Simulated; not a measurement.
# Ni4Sc2, a composed functional +U: a self-consistent calculation at fixed positions

Program: an electronic-structure code (development build), plane waves with its own PAW datasets. The cell is strained, with displaced atoms. It was generated, and needn't be a real material.

## Input

Lengths are in Å, energies in eV and positions fractional. Keys for the starting density, mixing and convergence are left out.

```yaml
crystal:
  lattice:
    - [-0.021184, 3.559547, 3.566786]
    - [3.423351, 0.00651, 3.539092]
    - [3.383578, 3.492081, 0.046282]
  atoms:
    - { symbol: Ni, position: [0.667546, 0.571637, 0.714645] }
    - { symbol: Ni, position: [0.073815, 0.666488, 0.670651] }
    - { symbol: Ni, position: [0.636687, 0.557978, 0.189302] }
    - { symbol: Ni, position: [0.623552, 0.116511, 0.604409] }
    - { symbol: Sc, position: [0.009943, 0.028699, 0.956339] }
    - { symbol: Sc, position: [0.273728, 0.247965, 0.230848] }
kpoints:
  mp_grid: { grid: [5, 5, 5], shift: [0.0, 0.0, 0.0] }
magnetization:
  spin_polarized: false
scf:
  occupations: { method: fermi_dirac }
  lower_state_search: "off"
hamiltonian:
  pseudopotentials: { kind: paw }
  xc: { exchange: { rpw86: 0.64, pbe: 0.36 }, correlation: pbe }
  hubbard:
    projectors: all-electron-ortho-atomic
    sites: [{ species: Ni, l: d, u_eff: 2.16 }]
basis:
  ecutwfc: 420
```

## Result

- Free energy: -27723.4042 eV per cell, -4620.5674 eV per atom (its zero depends on the PAW datasets)
- Energy extrapolated to zero smearing: -27723.3399 eV per cell
- Valence electrons: 94
- k-points at the start of the run: 63
- Spin: not polarised

Electrons near each atom are the smooth valence density's integral over a sphere (radii in Å: Ni 1.38, Sc 1.40). The spheres may overlap, only waves up to 11 Å⁻¹ are summed, and the values aren't ionic charges.

| Atom | Electrons |
|---|---|
| Ni 1 | 18.05 |
| Ni 2 | 17.95 |
| Ni 3 | 18.06 |
| Ni 4 | 18.01 |
| Sc 5 | 9.73 |
| Sc 6 | 9.60 |

Eigenvalues of the Hubbard occupation matrices (for one spin):

- Ni 1 3d: 0.87 0.88 0.90 0.91 0.92
- Ni 2 3d: 0.87 0.89 0.90 0.90 0.91
- Ni 3 3d: 0.86 0.88 0.90 0.91 0.92
- Ni 4 3d: 0.87 0.88 0.90 0.91 0.91

Long-wave Fourier components of the smooth valence density, as the integral over the cell of the density times exp(-iG·r), in electrons:

| h k l | d, Å | Re | Im |
|---|---|---|---|
| 1 0 0 | 4.071 | -8.21 | 20.7 |
| 1 1 1 | 4.038 | -10.4 | -18.6 |
| 0 1 0 | 4.030 | -16.6 | 5.90 |
| 0 0 1 | 3.968 | -8.67 | 17.9 |
| 1 1 0 | 3.529 | 4.09 | 0.10 |
| 1 0 1 | 3.522 | -2.70 | 5.01 |
| 0 1 1 | 3.414 | -13.7 | 1.96 |
| 2 1 1 | 2.519 | 13.7 | 7.25 |
| 1 -1 0 | 2.473 | 8.75 | -19.2 |
| 0 1 -1 | 2.467 | 9.17 | -1.05 |
| 1 2 1 | 2.461 | 8.66 | -3.22 |
| 1 0 -1 | 2.447 | 12.1 | -11.9 |
| 1 1 2 | 2.430 | 15.3 | 15.9 |
| 2 0 1 | 2.140 | 16.2 | 18.0 |

This state isn't known to be the ground state. Spin polarisation was switched off, and a magnetic state may lie much lower.
